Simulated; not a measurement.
# ThSe, PBE: a self-consistent calculation at fixed positions

Program: an electronic-structure code (development build), plane waves with its own PAW datasets. The cell is a known structure type with other elements put in, then strained and with its atoms displaced. It was generated, and needn't be a real material.

## Input

Lengths are in Å, energies in eV and positions fractional. Keys for the starting density, mixing and convergence are left out.

```yaml
crystal:
  lattice:
    - [0.026088, 2.880054, 2.951825]
    - [2.801147, 0.037468, 2.940445]
    - [2.868687, 2.936214, -0.030072]
  atoms:
    - { symbol: Th, position: [0.976266, 0.033086, 0.977853] }
    - { symbol: Se, position: [0.522848, 0.477109, 0.489554] }
kpoints:
  mp_grid: { grid: [5, 6, 5], shift: [0.5, 0.0, 0.0] }
magnetization:
  spin_polarized: false
scf:
  occupations: { method: fermi_dirac }
  lower_state_search: "off"
hamiltonian:
  pseudopotentials: { kind: paw }
  xc: pbe
basis:
  ecutwfc: 420
```

## Result

- Free energy: -18705.4277 eV per cell, -9352.7138 eV per atom (its zero depends on the PAW datasets)
- Energy extrapolated to zero smearing: -18705.4058 eV per cell
- Valence electrons: 28
- k-points at the start of the run: 76
- Spin: not polarised

Electrons near each atom are the smooth valence density's integral over a sphere (radii in Å: Th 1.40, Se 1.40). The spheres may overlap, only waves up to 11 Å⁻¹ are summed, and the values aren't ionic charges.

| Atom | Electrons |
|---|---|
| Th 1 | 8.71 |
| Se 2 | 15.44 |

Long-wave Fourier components of the smooth valence density, as the integral over the cell of the density times exp(-iG·r), in electrons:

| h k l | d, Å | Re | Im |
|---|---|---|---|
| 0 0 1 | 3.396 | -6.94 | -0.09 |
| 1 1 1 | 3.350 | -6.93 | -0.39 |
| 1 0 0 | 3.307 | -6.89 | 2.37 |
| 0 1 0 | 3.289 | -6.95 | -2.63 |
| 1 1 0 | 2.961 | 14.5 | -0.22 |
| 1 0 1 | 2.888 | 13.9 | 0.18 |
| 0 1 1 | 2.821 | 13.5 | 1.94 |
| 0 1 -1 | 2.074 | 9.25 | 0.22 |
| 2 1 1 | 2.061 | 9.22 | -0.36 |
| 1 0 -1 | 2.057 | 9.05 | -1.66 |
| 1 1 2 | 2.052 | 9.06 | 1.30 |
| 1 2 1 | 2.028 | 8.85 | 1.52 |
| 1 -1 0 | 1.986 | 8.35 | -1.86 |
| 1 1 -1 | 1.789 | -6.40 | 0.35 |

This state isn't known to be the ground state.
